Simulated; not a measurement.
# Bi2Au4O8Li2, r2SCAN: a self-consistent calculation at fixed positions

Program: an electronic-structure code (development build), plane waves with its own PAW datasets. The cell is a known structure type with other elements put in, then strained and with its atoms displaced. It was generated, and needn't be a real material.

## Input

Lengths are in Å, energies in eV and positions fractional. Keys for the starting density, mixing and convergence are left out.

```yaml
crystal:
  lattice:
    - [7.270316, 0.075235, -0.233859]
    - [0.075235, 7.181254, 0.131758]
    - [-0.147393, 0.083042, 4.469247]
  atoms:
    - { symbol: Bi, position: [0.26773, 0.241087, 0.502518] }
    - { symbol: Bi, position: [0.754799, 0.756341, 0.507058] }
    - { symbol: Au, position: [0.999894, 0.000504, 0.990922] }
    - { symbol: Au, position: [0.489936, 0.007313, 0.965699] }
    - { symbol: Au, position: [0.495292, 0.510672, 0.002228] }
    - { symbol: Au, position: [0.981518, 0.505672, 0.023694] }
    - { symbol: O, position: [0.252804, 0.976284, 0.223574] }
    - { symbol: O, position: [0.526243, 0.244055, 0.218212] }
    - { symbol: O, position: [0.263755, 0.514553, 0.252328] }
    - { symbol: O, position: [0.992575, 0.24768, 0.25413] }
    - { symbol: O, position: [0.748402, 0.011116, 0.763798] }
    - { symbol: O, position: [0.032324, 0.745804, 0.75341] }
    - { symbol: O, position: [0.754599, 0.457539, 0.760397] }
    - { symbol: O, position: [0.504205, 0.751817, 0.760706] }
    - { symbol: Li, position: [0.745963, 0.247852, 0.479069] }
    - { symbol: Li, position: [0.239671, 0.747805, 0.529215] }
kpoints:
  mp_grid: { grid: [3, 3, 4], shift: [0.5, 0.0, 0.5] }
magnetization:
  spin_polarized: false
scf:
  occupations: { method: fermi_dirac, width: 0.0295 }
  lower_state_search: "off"
hamiltonian:
  pseudopotentials: { kind: paw }
  xc: r2scan
basis:
  ecutwfc: 500
```

## Result

- Free energy: -82425.6438 eV per cell, -5151.6027 eV per atom (its zero depends on the PAW datasets)
- Energy extrapolated to zero smearing: -82425.6344 eV per cell
- Valence electrons: 160
- k-points at the start of the run: 18
- Spin: not polarised

Electrons near each atom are the smooth valence density's integral over a sphere (radii in Å: Bi 1.40, Au 1.40, O 0.95, Li 1.40). The spheres may overlap, only waves up to 11 Å⁻¹ are summed, and the values aren't ionic charges.

| Atom | Electrons |
|---|---|
| Bi 1 | 12.73 |
| Bi 2 | 12.75 |
| Au 3 | 17.99 |
| Au 4 | 17.98 |
| Au 5 | 17.98 |
| Au 6 | 17.99 |
| O 7 | 5.64 |
| O 8 | 5.65 |
| O 9 | 5.62 |
| O 10 | 5.64 |
| O 11 | 5.69 |
| O 12 | 5.65 |
| O 13 | 5.62 |
| O 14 | 5.71 |
| Li 15 | 3.34 |
| Li 16 | 3.29 |

Long-wave Fourier components of the smooth valence density, as its integral over the cell times exp(-iG·r), in electrons:

| h k l | d, Å | Re | Im |
|---|---|---|---|
| 1 0 0 | 7.257 | -1.58 | 0.71 |
| 0 1 0 | 7.176 | 1.62 | 0.37 |
| 1 1 0 | 5.162 | -13.0 | -0.47 |
| 1 -1 0 | 5.046 | 12.6 | -3.95 |
| 0 0 1 | 4.460 | 36.4 | 2.49 |
| 1 0 -1 | 3.916 | 16.7 | 4.11 |
| 0 1 1 | 3.854 | -17.7 | 6.34 |
| 0 1 -1 | 3.725 | 17.4 | -5.53 |
| 1 0 1 | 3.693 | -17.5 | -3.17 |
| 2 0 0 | 3.629 | 30.0 | 5.74 |
| 0 2 0 | 3.588 | 29.6 | -2.82 |
| 1 -1 -1 | 3.469 | -13.7 | -1.32 |
| 1 1 -1 | 3.408 | 14.7 | -1.96 |
| 1 1 1 | 3.343 | 13.8 | -3.91 |

This state isn't known to be the ground state.
